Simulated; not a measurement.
# B2F6, r2SCAN: a self-consistent calculation at fixed positions

Program: an electronic-structure code (development build), plane waves with its own PAW datasets. The cell is disordered. It was generated, and needn't be a real material.

## Input

Lengths are in Å, energies in eV and positions fractional. Keys for the starting density, mixing and convergence are left out.

```yaml
crystal:
  lattice:
    - [4.569697, -0.094133, -0.334721]
    - [0.152902, 3.975551, 0.06616]
    - [-0.249525, 0.267733, 4.058042]
  atoms:
    - { symbol: B, position: [0.4182, 0.53278, 0.597857] }
    - { symbol: B, position: [0.218457, 0.046025, 0.274964] }
    - { symbol: F, position: [0.979002, 0.317214, 0.819163] }
    - { symbol: F, position: [0.575994, 0.63526, 0.114688] }
    - { symbol: F, position: [0.563677, 0.018334, 0.772747] }
    - { symbol: F, position: [0.918045, 0.798329, 0.642804] }
    - { symbol: F, position: [0.734327, 0.162499, 0.212503] }
    - { symbol: F, position: [0.002169, 0.55071, 0.257537] }
kpoints:
  mp_grid: { grid: [4, 5, 5], shift: [0.5, 0.5, 0.0] }
magnetization:
  spin_polarized: false
scf:
  occupations: { method: cold, width: 0.0362 }
  lower_state_search: "off"
hamiltonian:
  pseudopotentials: { kind: paw }
  xc: r2scan
basis:
  ecutwfc: 500
```

## Result

- Free energy: -5146.8049 eV per cell, -643.3506 eV per atom (its zero depends on the PAW datasets)
- Energy extrapolated to zero smearing: -5146.8047 eV per cell
- Valence electrons: 48
- k-points at the start of the run: 50
- Spin: not polarised

Electrons near each atom are the smooth valence density's integral over a sphere (radii in Å: B 1.15, F 0.96). The spheres may overlap, only waves up to 11 Å⁻¹ are summed, and the values aren't ionic charges.

| Atom | Electrons |
|---|---|
| B 1 | 1.69 |
| B 2 | 1.72 |
| F 3 | 6.52 |
| F 4 | 6.54 |
| F 5 | 6.53 |
| F 6 | 6.51 |
| F 7 | 6.53 |
| F 8 | 6.53 |

Long-wave Fourier components of the smooth valence density, as its integral over the cell times exp(-iG·r), in electrons:

| h k l | d, Å | Re | Im |
|---|---|---|---|
| 1 0 0 | 4.539 | 4.82 | 12.8 |
| 0 0 1 | 4.023 | 3.80 | -0.37 |
| 0 1 0 | 3.965 | -1.19 | 0.69 |
| 1 0 -1 | 3.239 | -6.07 | 1.42 |
| 1 1 0 | 3.028 | -6.05 | 1.93 |
| 0 1 1 | 2.949 | -1.77 | 4.26 |
| 1 -1 0 | 2.946 | -7.89 | 4.87 |
| 1 0 1 | 2.825 | -3.23 | 3.80 |
| 0 1 -1 | 2.714 | -2.98 | -10.9 |
| 1 -1 -1 | 2.568 | -0.26 | 3.93 |
| 1 1 -1 | 2.453 | 2.13 | -1.69 |
| 1 1 1 | 2.387 | -0.08 | -12.8 |
| 2 0 0 | 2.270 | 12.1 | -2.53 |
| 1 -1 1 | 2.223 | -2.56 | 6.71 |

This state isn't known to be the ground state.
